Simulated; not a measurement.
# BiRb2NaF6Ag2Cd2, a composed functional: a self-consistent calculation at fixed positions

Program: an electronic-structure code (development build), plane waves with its own PAW datasets. The cell is a stack of two films. It was generated, and needn't be a real material.

## Input

Lengths are in Å, energies in eV and positions fractional. Keys for the starting density, mixing and convergence are left out.

```yaml
crystal:
  lattice:
    - [5.683738, 0.015239, -0.102969]
    - [2.828672, -4.961984, 0.008869]
    - [-0.196041, -0.132683, 10.720539]
  atoms:
    - { symbol: Bi, position: [0.851637, 0.705051, 0.406414] }
    - { symbol: Rb, position: [0.173576, 0.007993, 0.578868] }
    - { symbol: Rb, position: [0.473144, 0.386399, 0.241566] }
    - { symbol: Na, position: [0.159144, 0.031795, 0.078346] }
    - { symbol: F, position: [0.151046, 0.510832, 0.568284] }
    - { symbol: F, position: [0.686262, 0.012421, 0.560123] }
    - { symbol: F, position: [0.5322, 0.850968, 0.249483] }
    - { symbol: F, position: [0.007304, 0.357111, 0.244492] }
    - { symbol: F, position: [0.989958, 0.85624, 0.251138] }
    - { symbol: F, position: [0.673374, 0.538435, 0.556771] }
    - { symbol: Ag, position: [0.506691, 0.464057, 0.716158] }
    - { symbol: Cd, position: [0.829759, 0.807234, 0.785141] }
    - { symbol: Cd, position: [0.515103, 0.475976, 0.918391] }
    - { symbol: Ag, position: [0.163826, 0.129338, 0.850501] }
kpoints:
  mp_grid: { grid: [4, 4, 2], shift: [0.0, 0.5, 0.0] }
magnetization:
  spin_polarized: false
scf:
  occupations: { method: fermi_dirac }
  lower_state_search: "off"
hamiltonian:
  pseudopotentials: { kind: paw }
  xc: { exchange: r2scan, correlation: pbe }
basis:
  ecutwfc: 500
```

## Result

- Free energy: -57056.7184 eV per cell, -4075.4799 eV per atom (its zero depends on the PAW datasets)
- Energy extrapolated to zero smearing: -57056.6699 eV per cell
- Valence electrons: 162
- k-points at the start of the run: 16
- Spin: not polarised

Electrons near each atom are the smooth valence density's integral over a sphere (radii in Å: Bi 1.40, Rb 1.40, Na 1.40, F 0.96, Ag 1.40, Cd 1.40). The spheres may overlap, only waves up to 11 Å⁻¹ are summed, and the values aren't ionic charges.

| Atom | Electrons |
|---|---|
| Bi 1 | 12.53 |
| Rb 2 | 7.52 |
| Rb 3 | 7.49 |
| Na 4 | 8.28 |
| F 5 | 6.74 |
| F 6 | 6.72 |
| F 7 | 6.72 |
| F 8 | 6.71 |
| F 9 | 6.73 |
| F 10 | 6.75 |
| Ag 11 | 18.28 |
| Cd 12 | 18.53 |
| Cd 13 | 18.96 |
| Ag 14 | 17.94 |

Long-wave Fourier components of the smooth valence density, as its integral over the cell times exp(-iG·r), in electrons:

| h k l | d, Å | Re | Im |
|---|---|---|---|
| 0 0 1 | 10.713 | -1.79 | 31.8 |
| 0 0 2 | 5.356 | -26.9 | 14.9 |
| 0 1 0 | 4.968 | -11.9 | 9.42 |
| 1 0 0 | 4.942 | -4.07 | 6.89 |
| 1 1 0 | 4.922 | 7.01 | -1.63 |
| 1 0 -1 | 4.564 | -5.23 | -3.46 |
| 0 1 1 | 4.550 | 10.2 | -25.3 |
| 1 1 -1 | 4.506 | 21.7 | -29.8 |
| 0 1 -1 | 4.466 | 1.03 | -6.82 |
| 1 1 1 | 4.440 | 14.7 | -0.56 |
| 1 0 1 | 4.415 | -8.96 | -31.7 |
| 1 0 -2 | 3.714 | 6.65 | -10.7 |
| 0 1 2 | 3.688 | -5.69 | -8.83 |
| 1 1 -2 | 3.660 | 3.53 | -0.48 |

This state isn't known to be the ground state.
